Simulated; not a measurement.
# Ba4Ni2C4, PBEsol with spin-orbit coupling: a self-consistent calculation at fixed positions

Program: an electronic-structure code (development build), plane waves with its own PAW datasets. The cell is a known structure type with other elements put in, at an estimated volume. It was generated, and needn't be a real material.

## Input

Lengths are in Å, energies in eV and positions fractional. Keys for the starting density, mixing and convergence are left out.

```yaml
crystal:
  lattice:
    - [0.0, 0.0, 6.016288]
    - [6.365864, 0.0, 0.0]
    - [3.182932, 6.175528, -3.008144]
  atoms:
    - { symbol: Ba, position: [0.3597, 0.83148, 0.7194] }
    - { symbol: Ba, position: [0.6403, 0.16852, 0.2806] }
    - { symbol: Ba, position: [0.1403, 0.55088, 0.2806] }
    - { symbol: Ba, position: [0.8597, 0.44912, 0.7194] }
    - { symbol: Ni, position: [0.25, 0.0, 0.0] }
    - { symbol: Ni, position: [0.75, 0.0, 0.0] }
    - { symbol: C, position: [0.10649, 0.09359, 0.21298] }
    - { symbol: C, position: [0.89351, 0.90641, 0.78702] }
    - { symbol: C, position: [0.39351, 0.30657, 0.78702] }
    - { symbol: C, position: [0.60649, 0.69343, 0.21298] }
kpoints:
  mp_grid: { grid: [4, 3, 3], shift: [0.0, 0.0, 0.5] }
magnetization:
  noncollinear: true
  spin_orbit: true
scf:
  occupations: { method: fermi_dirac, width: 0.0164 }
hamiltonian:
  pseudopotentials: { kind: paw_fr }
  xc: pbesol
basis:
  ecutwfc: 420
```

## Result

- Free energy: -36056.0134 eV per cell, -3605.6013 eV per atom (its zero depends on the PAW datasets)
- Energy extrapolated to zero smearing: -36056.0050 eV per cell
- Valence electrons: 92
- k-points at the start of the run: 14
- Spin: spinor wavefunctions, with every site's spin moment under 0.01 μB

Electrons near each atom are the smooth valence density's integral over a sphere (radii in Å: Ba 1.40, Ni 1.38, C 1.06). The spheres may overlap, only waves up to 11 Å⁻¹ are summed, and the values aren't ionic charges.

| Atom | Electrons |
|---|---|
| Ba 1 | 7.39 |
| Ba 2 | 7.39 |
| Ba 3 | 7.39 |
| Ba 4 | 7.39 |
| Ni 5 | 17.37 |
| Ni 6 | 17.37 |
| C 7 | 3.24 |
| C 8 | 3.24 |
| C 9 | 3.24 |
| C 10 | 3.24 |

Long-wave Fourier components of the smooth valence density, as its integral over the cell times exp(-iG·r), in electrons:

| h k l | d, Å | Re | Im |
|---|---|---|---|
| 0 0 1 | 6.176 | 31.2 | 0.00 |
| 0 1 0 | 5.659 | 30.0 | 0.00 |
| 0 1 1 | 5.659 | 30.0 | 0.00 |
| 1 1 1 | 3.569 | 6.19 | 0.00 |
| 1 1 -1 | 3.569 | -6.20 | 0.00 |
| 1 -1 0 | 3.569 | -6.19 | 0.00 |
| 1 -1 -2 | 3.569 | 6.20 | 0.00 |
| 0 1 2 | 3.457 | 32.8 | 0.00 |
| 0 1 -1 | 3.457 | 32.8 | 0.00 |
| 0 2 1 | 3.183 | 8.33 | 0.00 |
| 0 0 2 | 3.088 | 5.33 | 0.00 |
| 2 0 -1 | 3.008 | -4.03 | 0.00 |
| 0 2 0 | 2.829 | 26.3 | 0.00 |
| 0 2 2 | 2.829 | 26.3 | 0.00 |

A later search on this cell and these settings reached a lower state, so the state above isn't the ground state.
